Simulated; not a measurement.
# In2Sb2ZrSi, r2SCAN: a self-consistent calculation at fixed positions

Program: an electronic-structure code (development build), plane waves with its own PAW datasets. The cell is a crystal's, with a point defect. It was generated, and needn't be a real material.

## Input

Lengths are in Å, energies in eV and positions fractional. Keys for the starting density, mixing and convergence are left out.

```yaml
crystal:
  lattice:
    - [2.374395, 4.096969, -0.004361]
    - [-2.36562, 4.091903, -0.00492]
    - [0.000914, -0.008756, 7.717787]
  atoms:
    - { symbol: In, position: [0.335787, 0.263665, 0.668841] }
    - { symbol: In, position: [0.61002, 0.708913, 0.358482] }
    - { symbol: Sb, position: [0.280122, 0.394434, 0.250423] }
    - { symbol: Sb, position: [0.676778, 0.629363, 0.801671] }
    - { symbol: Zr, position: [0.969329, 0.979149, 0.97534] }
    - { symbol: Si, position: [0.08182, 0.922028, 0.499913] }
kpoints:
  mp_grid: { grid: [5, 5, 3], shift: [0.5, 0.5, 0.5] }
magnetization:
  spin_polarized: false
scf:
  occupations: { method: fermi_dirac }
  lower_state_search: "off"
hamiltonian:
  pseudopotentials: { kind: paw }
  xc: r2scan
basis:
  ecutwfc: 500
```

## Result

- Free energy: -29053.1456 eV per cell, -4842.1909 eV per atom (its zero depends on the PAW datasets)
- Energy extrapolated to zero smearing: -29053.0730 eV per cell
- Valence electrons: 72
- k-points at the start of the run: 38
- Spin: not polarised

Electrons near each atom are the smooth valence density's integral over a sphere (radii in Å: In 1.40, Sb 1.40, Zr 1.40, Si 1.40). The spheres may overlap, only waves up to 11 Å⁻¹ are summed, and the values aren't ionic charges.

| Atom | Electrons |
|---|---|
| In 1 | 11.51 |
| In 2 | 11.60 |
| Sb 3 | 13.16 |
| Sb 4 | 13.25 |
| Zr 5 | 9.78 |
| Si 6 | 3.14 |

Long-wave Fourier components of the smooth valence density, as its integral over the cell times exp(-iG·r), in electrons:

| h k l | d, Å | Re | Im |
|---|---|---|---|
| 0 0 1 | 7.718 | -1.77 | 2.07 |
| 1 0 0 | 4.106 | -9.67 | -2.52 |
| 0 1 0 | 4.098 | -9.99 | 2.97 |
| 1 1 0 | 4.094 | -11.0 | -1.15 |
| 0 0 2 | 3.859 | -16.8 | 9.96 |
| 1 0 -1 | 3.626 | 18.5 | 5.27 |
| 1 0 1 | 3.624 | 2.28 | 5.29 |
| 0 1 -1 | 3.622 | 4.25 | -2.08 |
| 1 1 -1 | 3.620 | 2.35 | 2.67 |
| 0 1 1 | 3.618 | 5.60 | 5.05 |
| 1 1 1 | 3.614 | 16.8 | 0.70 |
| 1 0 -2 | 2.813 | 27.9 | 7.93 |
| 0 1 -2 | 2.811 | 34.3 | 6.77 |
| 1 1 -2 | 2.811 | 1.34 | -2.25 |

This state isn't known to be the ground state.
